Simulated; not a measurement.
# Cs2AgAuCl6, r2SCAN with spin-orbit coupling: a self-consistent calculation at fixed positions

Program: an electronic-structure code (development build), plane waves with its own PAW datasets. The cell matches entry 1010145 of the Crystallography Open Database, at 1.009 times its volume per atom.

## Input

Lengths are in Å, energies in eV and positions fractional. Keys for the starting density, mixing and convergence are left out.

```yaml
crystal:
  lattice:
    - [0.0, 5.239968, 5.239968]
    - [5.239968, 0.0, 5.239968]
    - [5.239968, 5.239968, 0.0]
  atoms:
    - { symbol: Cs, position: [0.25, 0.25, 0.25] }
    - { symbol: Cs, position: [0.75, 0.75, 0.75] }
    - { symbol: Ag, position: [0.5, 0.5, 0.5] }
    - { symbol: Au, position: [0.0, 0.0, 0.0] }
    - { symbol: Cl, position: [0.76, 0.24, 0.24] }
    - { symbol: Cl, position: [0.24, 0.76, 0.24] }
    - { symbol: Cl, position: [0.24, 0.76, 0.76] }
    - { symbol: Cl, position: [0.76, 0.24, 0.76] }
    - { symbol: Cl, position: [0.24, 0.24, 0.76] }
    - { symbol: Cl, position: [0.76, 0.76, 0.24] }
kpoints:
  mp_grid: { grid: [3, 3, 3], shift: [0.0, 0.0, 0.0] }
magnetization:
  noncollinear: true
  spin_orbit: true
scf:
  occupations: { method: fermi_dirac }
hamiltonian:
  pseudopotentials: { kind: paw_fr }
  xc: r2scan
basis:
  ecutwfc: 500
```

## Result

- Free energy: -38592.6351 eV per cell, -3859.2635 eV per atom (its zero depends on the PAW datasets)
- Energy extrapolated to zero smearing: -38592.5653 eV per cell
- Valence electrons: 98
- k-points at the start of the run: 4
- Spin: spinor wavefunctions, with every site's spin moment under 0.01 μB

Electrons near each atom are the smooth valence density's integral over a sphere (radii in Å: Cs 1.40, Ag 1.40, Au 1.40, Cl 1.28). The spheres may overlap, only waves up to 11 Å⁻¹ are summed, and the values aren't ionic charges.

| Atom | Electrons |
|---|---|
| Cs 1 | 6.68 |
| Cs 2 | 6.68 |
| Ag 3 | 17.80 |
| Au 4 | 17.69 |
| Cl 5 | 6.20 |
| Cl 6 | 6.20 |
| Cl 7 | 6.20 |
| Cl 8 | 6.20 |
| Cl 9 | 6.20 |
| Cl 10 | 6.20 |

Long-wave Fourier components of the smooth valence density, as the integral over the cell of the density times exp(-iG·r), in electrons:

| h k l | d, Å | Re | Im |
|---|---|---|---|
| 0 0 1 | 6.051 | 1.89 | 0.00 |
| 0 1 0 | 6.051 | 1.89 | 0.00 |
| 1 0 0 | 6.051 | 1.89 | 0.00 |
| 1 1 1 | 6.051 | 1.89 | 0.00 |
| 0 1 1 | 5.240 | 31.4 | 0.00 |
| 1 0 1 | 5.240 | 31.4 | 0.00 |
| 1 1 0 | 5.240 | 31.4 | 0.00 |
| 0 1 -1 | 3.705 | 27.3 | 0.00 |
| 1 0 -1 | 3.705 | 27.3 | 0.00 |
| 1 1 2 | 3.705 | 27.3 | 0.00 |
| 1 2 1 | 3.705 | 27.3 | 0.00 |
| 1 -1 0 | 3.705 | 27.3 | 0.00 |
| 2 1 1 | 3.705 | 27.3 | 0.00 |
| 0 1 2 | 3.160 | -1.43 | 0.00 |

This state isn't known to be the ground state.
